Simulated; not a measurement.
# Nd2Pd2Li2O6, r2SCAN: a self-consistent calculation at fixed positions

Program: an electronic-structure code (development build), plane waves with its own PAW datasets. The cell is a known structure type with other elements put in, at an estimated volume. It was generated, and needn't be a real material.

## Input

Lengths are in Å, energies in eV and positions fractional. Keys for the starting density, mixing and convergence are left out.

```yaml
crystal:
  lattice:
    - [0.0, 3.57752277, 0.0]
    - [5.98852219, -1.78876089, 0.0]
    - [1.72695019, 0.0, -6.45859576]
  atoms:
    - { symbol: Nd, position: [0.65034, 0.30068, 0.92053] }
    - { symbol: Nd, position: [0.34966, 0.69932, 0.07947] }
    - { symbol: Pd, position: [0.00657, 0.01314, 0.22218] }
    - { symbol: Pd, position: [0.99343, 0.98686, 0.77782] }
    - { symbol: Li, position: [0.35705, 0.7141, 0.56401] }
    - { symbol: Li, position: [0.64295, 0.2859, 0.43599] }
    - { symbol: O, position: [0.8318, 0.6636, 0.8674] }
    - { symbol: O, position: [0.1682, 0.3364, 0.1326] }
    - { symbol: O, position: [0.4937, 0.9874, 0.8019] }
    - { symbol: O, position: [0.5063, 0.0126, 0.1981] }
    - { symbol: O, position: [0.1516, 0.3032, 0.7212] }
    - { symbol: O, position: [0.8484, 0.6968, 0.2788] }
kpoints:
  mp_grid: { grid: [5, 3, 3], shift: [0.0, 0.5, 0.5] }
magnetization:
  spin_polarized: false
scf:
  occupations: { method: fermi_dirac }
  lower_state_search: standard
hamiltonian:
  pseudopotentials: { kind: paw }
  xc: r2scan
basis:
  ecutwfc: 500
```

## Result

- Free energy: -32481.4111 eV per cell, -2706.7843 eV per atom (its zero depends on the PAW datasets)
- Energy extrapolated to zero smearing: -32481.1330 eV per cell
- Valence electrons: 106
- k-points at the start of the run: 23
- Spin: not polarised

Electrons near each atom are the smooth valence density's integral over a sphere (radii in Å: Nd 1.40, Pd 1.40, Li 1.40, O 0.95). The spheres may overlap, only waves up to 11 Å⁻¹ are summed, and the values aren't ionic charges.

| Atom | Electrons |
|---|---|
| Nd 1 | 12.16 |
| Nd 2 | 12.16 |
| Pd 3 | 19.06 |
| Pd 4 | 19.06 |
| Li 5 | 2.40 |
| Li 6 | 2.40 |
| O 7 | 5.89 |
| O 8 | 5.89 |
| O 9 | 6.09 |
| O 10 | 6.09 |
| O 11 | 5.85 |
| O 12 | 5.85 |

Long-wave Fourier components of the smooth valence density, as its integral over the cell times exp(-iG·r), in electrons:

| h k l | d, Å | Re | Im |
|---|---|---|---|
| 0 0 1 | 6.459 | 30.5 | 0.00 |
| 0 1 0 | 5.785 | 25.1 | 0.00 |
| 0 1 1 | 4.998 | 8.47 | 0.00 |
| 0 1 -1 | 3.844 | -5.21 | 0.00 |
| 1 0 0 | 3.418 | 14.8 | 0.00 |
| 1 -1 0 | 3.418 | 14.8 | 0.00 |
| 0 0 2 | 3.229 | -29.5 | 0.00 |
| 0 1 2 | 3.192 | -27.8 | 0.00 |
| 1 0 1 | 3.121 | -5.21 | 0.00 |
| 1 -1 -1 | 3.121 | -5.21 | 0.00 |
| 0 2 1 | 2.938 | -8.68 | 0.00 |
| 1 0 -1 | 2.930 | 1.56 | 0.00 |
| 1 -1 1 | 2.930 | 1.56 | 0.00 |
| 0 2 0 | 2.893 | 6.73 | 0.00 |

This state isn't known to be the ground state.
